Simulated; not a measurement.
# CsTa3O10Ca2, PBE: a self-consistent calculation at fixed positions

Program: an electronic-structure code (development build), plane waves with its own PAW datasets. The cell is strained, with displaced atoms. It was generated, and needn't be a real material.

## Input

Lengths are in Å, energies in eV and positions fractional. Keys for the starting density, mixing and convergence are left out.

```yaml
crystal:
  lattice:
    - [3.80364843, 0.0320885, -0.02115078]
    - [0.0320885, 3.85111011, -0.08045314]
    - [-0.08345528, -0.3174464, 14.91931027]
  atoms:
    - { symbol: Cs, position: [0.50353094, 0.50130682, 0.49801533] }
    - { symbol: Ta, position: [0.00384091, 0.00281793, 0.99956564] }
    - { symbol: Ta, position: [0.98844306, 0.00209216, 0.27651509] }
    - { symbol: Ta, position: [0.99946143, 0.00898835, 0.72094759] }
    - { symbol: O, position: [0.99903465, 0.50322817, 0.2547622] }
    - { symbol: O, position: [0.49286743, 0.00518633, 0.25297034] }
    - { symbol: O, position: [0.99193786, 0.50481618, 0.74352061] }
    - { symbol: O, position: [0.50106113, 0.00142998, 0.74332481] }
    - { symbol: O, position: [0.99702702, 0.0014958, 0.12568045] }
    - { symbol: O, position: [0.0026012, 0.99711242, 0.8734634] }
    - { symbol: O, position: [0.99422799, 0.00754764, 0.38922227] }
    - { symbol: O, position: [0.99342889, 0.99841433, 0.61001655] }
    - { symbol: Ca, position: [0.50156266, 0.5028663, 0.14568966] }
    - { symbol: Ca, position: [0.50599204, 0.49435334, 0.85401539] }
    - { symbol: O, position: [0.0028559, 0.49813724, 0.00012644] }
    - { symbol: O, position: [0.50208978, 0.00286422, 0.00024214] }
kpoints:
  mp_grid: { grid: [5, 5, 2], shift: [0.0, 0.0, 0.0] }
magnetization:
  spin_polarized: false
scf:
  occupations: { method: fermi_dirac }
  lower_state_search: "off"
hamiltonian:
  pseudopotentials: { kind: paw }
  xc: pbe
basis:
  ecutwfc: 420
```

## Result

- Free energy: -44794.8732 eV per cell, -2799.6796 eV per atom (its zero depends on the PAW datasets)
- Energy extrapolated to zero smearing: -44794.8732 eV per cell
- Valence electrons: 128
- k-points at the start of the run: 26
- Spin: not polarised

Electrons near each atom are the smooth valence density's integral over a sphere (radii in Å: Cs 1.40, Ta 1.40, O 0.95, Ca 1.40). The spheres may overlap, only waves up to 11 Å⁻¹ are summed, and the values aren't ionic charges.

| Atom | Electrons |
|---|---|
| Cs 1 | 6.71 |
| Ta 2 | 12.75 |
| Ta 3 | 12.78 |
| Ta 4 | 12.89 |
| O 5 | 5.86 |
| O 6 | 5.88 |
| O 7 | 5.86 |
| O 8 | 5.88 |
| O 9 | 5.82 |
| O 10 | 5.81 |
| O 11 | 5.88 |
| O 12 | 5.92 |
| Ca 13 | 8.43 |
| Ca 14 | 8.42 |
| O 15 | 5.88 |
| O 16 | 5.90 |

Long-wave Fourier components of the smooth valence density, as its integral over the cell times exp(-iG·r), in electrons:

| h k l | d, Å | Re | Im |
|---|---|---|---|
| 0 0 1 | 14.909 | 21.7 | -0.11 |
| 0 0 2 | 7.454 | -16.7 | -0.52 |
| 0 0 3 | 4.970 | 9.82 | 0.02 |
| 0 1 0 | 3.848 | 27.3 | -1.05 |
| 1 0 0 | 3.803 | 27.1 | 1.32 |
| 0 1 -1 | 3.764 | 0.74 | -0.17 |
| 0 0 4 | 3.727 | 23.6 | 1.10 |
| 1 0 -1 | 3.695 | 0.71 | -0.59 |
| 0 1 1 | 3.689 | 1.00 | -0.09 |
| 1 0 1 | 3.676 | 0.73 | -0.46 |
| 0 1 -2 | 3.479 | -5.86 | 0.59 |
| 1 0 -2 | 3.402 | -5.19 | -0.62 |
| 1 0 2 | 3.373 | -5.33 | -0.87 |
| 0 1 2 | 3.362 | -4.86 | -0.20 |

This state isn't known to be the ground state.
